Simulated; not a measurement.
# B2Se4, LC-ωPBE: a self-consistent calculation at fixed positions

Program: an electronic-structure code (development build), plane waves with its own PAW datasets. The cell is a known structure type with other elements put in, at an estimated volume. It was generated, and needn't be a real material.

## Input

Lengths are in Å, energies in eV and positions fractional. Keys for the starting density, mixing and convergence are left out.

```yaml
crystal:
  lattice:
    - [3.159798, 2.800231, 0.0]
    - [3.159798, -2.800231, 0.0]
    - [0.0, 0.0, -8.748695]
  atoms:
    - { symbol: B, position: [0.0, 0.0, 0.0] }
    - { symbol: B, position: [0.5, 0.5, 0.5] }
    - { symbol: Se, position: [0.21394, 0.78606, 0.87669] }
    - { symbol: Se, position: [0.28606, 0.71394, 0.37669] }
    - { symbol: Se, position: [0.78606, 0.21394, 0.12331] }
    - { symbol: Se, position: [0.71394, 0.28606, 0.62331] }
kpoints:
  mp_grid: { grid: [3, 3, 1], shift: [0, 0, 0] }
magnetization:
  spin_polarized: false
scf:
  occupations: { method: cold, width: 0.0277 }
hamiltonian:
  pseudopotentials: { kind: paw }
  xc: lc_wpbe
basis:
  ecutwfc: 420
```

## Result

The hybrid ran on the mesh above. Its free energy and density were then corrected to a 4×4×2 mesh, by adding the change that a PBE run showed between the two meshes.

- Free energy: -22183.6704 eV per cell, -3697.2784 eV per atom (its zero depends on the PAW datasets)
- Valence electrons: 70
- k-points at the start of the run: 4
- Spin: not polarised

Electrons near each atom are the smooth valence density's integral over a sphere (radii in Å: B 1.15, Se 1.40). The spheres may overlap, only waves up to 11 Å⁻¹ are summed, and the values aren't ionic charges.

| Atom | Electrons |
|---|---|
| B 1 | 4.14 |
| B 2 | 4.14 |
| Se 3 | 15.32 |
| Se 4 | 15.32 |
| Se 5 | 15.32 |
| Se 6 | 15.32 |

Long-wave Fourier components of the smooth valence density, as its integral over the cell times exp(-iG·r), in electrons:

| h k l | d, Å | Re | Im |
|---|---|---|---|
| 0 0 2 | 4.374 | 5.29 | 0.00 |
| 0 1 1 | 3.780 | 11.6 | 0.00 |
| 0 1 -1 | 3.780 | 11.6 | 0.00 |
| 1 0 1 | 3.780 | 11.6 | 0.00 |
| 1 0 -1 | 3.780 | 11.6 | 0.00 |
| 1 1 0 | 3.160 | 47.7 | 0.00 |
| 0 1 2 | 3.026 | -42.5 | 0.00 |
| 0 1 -2 | 3.026 | 42.5 | 0.00 |
| 1 0 2 | 3.026 | 42.5 | 0.00 |
| 1 0 -2 | 3.026 | -42.5 | 0.00 |
| 1 -1 0 | 2.800 | -34.8 | 0.00 |
| 1 -1 1 | 2.667 | 12.4 | 0.00 |
| 1 -1 -1 | 2.667 | -12.4 | 0.00 |
| 1 1 2 | 2.561 | 3.08 | 0.00 |

This state isn't known to be the ground state.
